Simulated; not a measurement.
# Te6ZrV, PBE: a self-consistent calculation at fixed positions

Program: an electronic-structure code (development build), plane waves with its own PAW datasets. The cell is a known structure type with other elements put in, at an estimated volume. It was generated, and needn't be a real material.

## Input

Lengths are in Å, energies in eV and positions fractional. Keys for the starting density, mixing and convergence are left out.

```yaml
crystal:
  lattice:
    - [0.0, 5.431842, 5.431842]
    - [5.431842, 0.0, 5.431842]
    - [5.431842, 5.431842, 0.0]
  atoms:
    - { symbol: Te, position: [0.24575, 0.75425, 0.24575] }
    - { symbol: Te, position: [0.24575, 0.75425, 0.75425] }
    - { symbol: Te, position: [0.75425, 0.24575, 0.75425] }
    - { symbol: Te, position: [0.75425, 0.24575, 0.24575] }
    - { symbol: Te, position: [0.24575, 0.24575, 0.75425] }
    - { symbol: Te, position: [0.75425, 0.75425, 0.24575] }
    - { symbol: Zr, position: [0.0, 0.0, 0.0] }
    - { symbol: V, position: [0.5, 0.5, 0.5] }
kpoints:
  mp_grid: { grid: [3, 3, 3], shift: [0.0, 0.0, 0.0] }
magnetization:
  spin_polarized: false
scf:
  occupations: { method: fermi_dirac }
  lower_state_search: "off"
hamiltonian:
  pseudopotentials: { kind: paw }
  xc: pbe
basis:
  ecutwfc: 420
```

## Result

- Free energy: -48975.4859 eV per cell, -6121.9357 eV per atom (its zero depends on the PAW datasets)
- Energy extrapolated to zero smearing: -48975.3638 eV per cell
- Valence electrons: 121
- k-points at the start of the run: 4
- Spin: not polarised

Electrons near each atom are the smooth valence density's integral over a sphere (radii in Å: Te 1.40, Zr 1.40, V 1.40). The spheres may overlap, only waves up to 11 Å⁻¹ are summed, and the values aren't ionic charges.

| Atom | Electrons |
|---|---|
| Te 1 | 14.07 |
| Te 2 | 14.07 |
| Te 3 | 14.07 |
| Te 4 | 14.07 |
| Te 5 | 14.07 |
| Te 6 | 14.07 |
| Zr 7 | 10.39 |
| V 8 | 11.92 |

Long-wave Fourier components of the smooth valence density, as its integral over the cell times exp(-iG·r), in electrons:

| h k l | d, Å | Re | Im |
|---|---|---|---|
| 0 0 1 | 6.272 | 0.68 | 0.00 |
| 0 1 0 | 6.272 | 0.68 | 0.00 |
| 1 0 0 | 6.272 | 0.68 | 0.00 |
| 1 1 1 | 6.272 | 0.68 | 0.00 |
| 0 1 1 | 5.432 | 46.9 | 0.00 |
| 1 0 1 | 5.432 | 46.9 | 0.00 |
| 1 1 0 | 5.432 | 46.9 | 0.00 |
| 0 1 -1 | 3.841 | -5.25 | 0.00 |
| 1 0 -1 | 3.841 | -5.25 | 0.00 |
| 1 1 2 | 3.841 | -5.25 | 0.00 |
| 1 2 1 | 3.841 | -5.25 | 0.00 |
| 1 -1 0 | 3.841 | -5.25 | 0.00 |
| 2 1 1 | 3.841 | -5.25 | 0.00 |
| 0 1 2 | 3.276 | -2.83 | 0.00 |

This state isn't known to be the ground state.
